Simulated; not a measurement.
# H2BaIr2Tm3As3, a composed functional: a self-consistent calculation at fixed positions

Program: an electronic-structure code (development build), plane waves with its own PAW datasets. The cell is a stack of two films. It was generated, and needn't be a real material.

## Input

Lengths are in Å, energies in eV and positions fractional. Keys for the starting density, mixing and convergence are left out.

```yaml
crystal:
  lattice:
    - [4.217933, -0.064231, 0.002035]
    - [2.05334, 3.592629, 0.009432]
    - [0.006963, 0.033242, 14.196422]
  atoms:
    - { symbol: H, position: [0.474526, 0.271939, 0.149986] }
    - { symbol: H, position: [0.728896, 0.668418, 0.070132] }
    - { symbol: Ba, position: [0.142929, 0.912787, 0.107623] }
    - { symbol: Ir, position: [0.452363, 0.360694, 0.277944] }
    - { symbol: Ir, position: [0.73439, 0.65814, 0.317027] }
    - { symbol: Tm, position: [0.654491, 0.343282, 0.503593] }
    - { symbol: Tm, position: [0.041547, 0.60473, 0.752784] }
    - { symbol: Tm, position: [0.358151, 0.007319, 0.92467] }
    - { symbol: As, position: [0.026268, 0.631962, 0.40687] }
    - { symbol: As, position: [0.364343, 0.935756, 0.624237] }
    - { symbol: As, position: [0.638791, 0.345275, 0.818157] }
kpoints:
  mp_grid: { grid: [5, 5, 2], shift: [0.0, 0.0, 0.5] }
magnetization:
  spin_polarized: false
scf:
  occupations: { method: gaussian, width: 0.023 }
  lower_state_search: standard
hamiltonian:
  pseudopotentials: { kind: paw }
  xc: { exchange: r2scan, correlation: pbe }
basis:
  ecutwfc: 500
```

## Result

- Free energy: -83236.9711 eV per cell, -7566.9974 eV per atom (its zero depends on the PAW datasets)
- Energy extrapolated to zero smearing: -83236.9624 eV per cell
- Valence electrons: 160
- k-points at the start of the run: 25
- Spin: not polarised

Electrons near each atom are the smooth valence density's integral over a sphere (radii in Å: H 0.66, Ba 1.40, Ir 1.40, Tm 1.40, As 1.40). The spheres may overlap, only waves up to 11 Å⁻¹ are summed, and the values aren't ionic charges.

| Atom | Electrons |
|---|---|
| H 1 | 0.69 |
| H 2 | 0.67 |
| Ba 3 | 7.51 |
| Ir 4 | 16.46 |
| Ir 5 | 17.90 |
| Tm 6 | 20.94 |
| Tm 7 | 21.10 |
| Tm 8 | 21.00 |
| As 9 | 16.66 |
| As 10 | 14.15 |
| As 11 | 14.60 |

Long-wave Fourier components of the smooth valence density, as its integral over the cell times exp(-iG·r), in electrons:

| h k l | d, Å | Re | Im |
|---|---|---|---|
| 0 0 1 | 14.196 | -19.5 | 10.3 |
| 0 0 2 | 7.098 | -13.9 | 33.4 |
| 0 0 3 | 4.732 | -1.99 | 3.42 |
| 1 0 0 | 3.694 | -18.2 | -0.03 |
| 0 1 0 | 3.623 | -20.1 | 1.94 |
| 1 1 0 | 3.597 | -4.02 | 2.96 |
| 1 0 -1 | 3.576 | -15.2 | -25.6 |
| 1 0 1 | 3.574 | 10.0 | -16.9 |
| 0 0 4 | 3.549 | 10.6 | -11.0 |
| 0 1 1 | 3.515 | 28.4 | 10.1 |
| 0 1 -1 | 3.507 | 25.8 | -10.8 |
| 1 1 1 | 3.490 | -2.67 | -13.9 |
| 1 1 -1 | 3.484 | -16.9 | -8.61 |
| 1 0 -2 | 3.279 | -0.87 | 1.92 |

This state isn't known to be the ground state.
